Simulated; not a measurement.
# O24Ni4Mo4Sr8, PBE: a self-consistent calculation at fixed positions

Program: an electronic-structure code (development build), plane waves with its own PAW datasets. The cell is a slab in vacuum. It was generated, and needn't be a real material.

## Input

Lengths are in Å, energies in eV and positions fractional. Keys for the starting density, mixing and convergence are left out.

```yaml
crystal:
  lattice:
    - [5.352735, 0.0, 0.0]
    - [2.711982, 4.672304, 0.0]
    - [0.0, 0.0, 34.64422725]
  atoms:
    - { symbol: O, position: [0.1212, 0.620533, 0.27898045] }
    - { symbol: O, position: [0.769596, 0.244365, 0.41362193] }
    - { symbol: O, position: [0.429992, 0.858997, 0.5492042] }
    - { symbol: O, position: [0.085442, 0.477053, 0.683413] }
    - { symbol: O, position: [0.461016, 0.917416, 0.34716466] }
    - { symbol: O, position: [0.119307, 0.528382, 0.48233405] }
    - { symbol: O, position: [0.763776, 0.150375, 0.61809077] }
    - { symbol: O, position: [0.416628, 0.767657, 0.75312914] }
    - { symbol: Ni, position: [0.283163, 0.268363, 0.31361227] }
    - { symbol: Ni, position: [0.941684, 0.887098, 0.44765119] }
    - { symbol: Ni, position: [0.598456, 0.504619, 0.58278554] }
    - { symbol: Ni, position: [0.245211, 0.124216, 0.71779343] }
    - { symbol: Mo, position: [0.96206, 0.954693, 0.24535112] }
    - { symbol: Mo, position: [0.612331, 0.583096, 0.38049461] }
    - { symbol: Mo, position: [0.276997, 0.19602, 0.51443374] }
    - { symbol: Mo, position: [0.930734, 0.808331, 0.64993298] }
    - { symbol: Sr, position: [0.949993, 0.924976, 0.34675711] }
    - { symbol: Sr, position: [0.603097, 0.543163, 0.48196383] }
    - { symbol: Sr, position: [0.259045, 0.15554, 0.61693287] }
    - { symbol: Sr, position: [0.91673, 0.782643, 0.75195905] }
    - { symbol: Sr, position: [0.620238, 0.616432, 0.27973461] }
    - { symbol: Sr, position: [0.276549, 0.234834, 0.41346881] }
    - { symbol: Sr, position: [0.936584, 0.842176, 0.54877761] }
    - { symbol: Sr, position: [0.586791, 0.472591, 0.68371161] }
    - { symbol: O, position: [0.155891, 0.098283, 0.27608647] }
    - { symbol: O, position: [0.811392, 0.719566, 0.40975592] }
    - { symbol: O, position: [0.466019, 0.329354, 0.54506167] }
    - { symbol: O, position: [0.111916, 0.955034, 0.67924456] }
    - { symbol: O, position: [0.651967, 0.126945, 0.28250823] }
    - { symbol: O, position: [0.304719, 0.745759, 0.41684348] }
    - { symbol: O, position: [0.955685, 0.361021, 0.55096543] }
    - { symbol: O, position: [0.614928, 0.979245, 0.68671148] }
    - { symbol: O, position: [0.430258, 0.445534, 0.3507412] }
    - { symbol: O, position: [0.084149, 0.056912, 0.48511834] }
    - { symbol: O, position: [0.73537, 0.684597, 0.62161246] }
    - { symbol: O, position: [0.390428, 0.296927, 0.75464888] }
    - { symbol: O, position: [0.933448, 0.409074, 0.34464242] }
    - { symbol: O, position: [0.582672, 0.035447, 0.47912926] }
    - { symbol: O, position: [0.237235, 0.652892, 0.61308972] }
    - { symbol: O, position: [0.894029, 0.264784, 0.74774263] }
kpoints:
  mp_grid: { grid: [4, 4, 1], shift: [0.0, 0.0, 0.0] }
magnetization:
  spin_polarized: false
scf:
  occupations: { method: fermi_dirac }
  lower_state_search: "off"
hamiltonian:
  pseudopotentials: { kind: paw }
  xc: pbe
efield:
  axis: 3
  dipole_correction: true
basis:
  ecutwfc: 420
```

## Result

- Free energy: -85169.0460 eV per cell, -2129.2261 eV per atom (its zero depends on the PAW datasets)
- Energy extrapolated to zero smearing: -85168.5989 eV per cell
- Valence electrons: 352
- k-points at the start of the run: 10
- Spin: not polarised

Electrons near each atom are the smooth valence density's integral over a sphere (radii in Å: O 0.95, Ni 1.38, Mo 1.40, Sr 1.40). The spheres may overlap, only waves up to 11 Å⁻¹ are summed, and the values aren't ionic charges.

| Atom | Electrons |
|---|---|
| O 1 | 5.65 |
| O 2 | 5.72 |
| O 3 | 5.71 |
| O 4 | 5.71 |
| O 5 | 5.73 |
| O 6 | 5.74 |
| O 7 | 5.73 |
| O 8 | 5.39 |
| Ni 9 | 18.23 |
| Ni 10 | 18.19 |
| Ni 11 | 18.10 |
| Ni 12 | 18.10 |
| Mo 13 | 12.98 |
| Mo 14 | 14.06 |
| Mo 15 | 14.06 |
| Mo 16 | 14.19 |
| Sr 17 | 8.09 |
| Sr 18 | 8.08 |
| Sr 19 | 8.08 |
| Sr 20 | 8.01 |
| Sr 21 | 8.07 |
| Sr 22 | 8.08 |
| Sr 23 | 8.09 |
| Sr 24 | 8.09 |
| O 25 | 5.68 |
| O 26 | 5.78 |
| O 27 | 5.78 |
| O 28 | 5.79 |
| O 29 | 5.67 |
| O 30 | 5.75 |
| O 31 | 5.72 |
| O 32 | 5.71 |
| O 33 | 5.81 |
| O 34 | 5.78 |
| O 35 | 5.82 |
| O 36 | 5.40 |
| O 37 | 5.75 |
| O 38 | 5.76 |
| O 39 | 5.75 |
| O 40 | 5.44 |

Long-wave Fourier components of the smooth valence density, as its integral over the cell times exp(-iG·r), in electrons:

| h k l | d, Å | Re | Im |
|---|---|---|---|
| 0 0 1 | 34.644 | -206 | 5.98 |
| 0 0 2 | 17.322 | -25.4 | 2.06 |
| 0 0 3 | 11.548 | 64.4 | -6.89 |
| 0 0 4 | 8.661 | 23.8 | -3.36 |
| 0 0 5 | 6.929 | -33.9 | 7.05 |
| 0 0 6 | 5.774 | -23.8 | 7.27 |
| 0 0 7 | 4.949 | 27.5 | -14.7 |
| 0 1 0 | 4.672 | 13.4 | -5.43 |
| 1 1 0 | 4.660 | -2.10 | 2.77 |
| 0 1 1 | 4.630 | 0.41 | -0.70 |
| 0 1 -1 | 4.630 | 3.00 | -1.68 |
| 1 0 0 | 4.629 | 8.81 | -11.7 |
| 1 1 1 | 4.618 | 9.97 | -7.67 |
| 1 1 -1 | 4.618 | -12.5 | 5.01 |

This state isn't known to be the ground state.
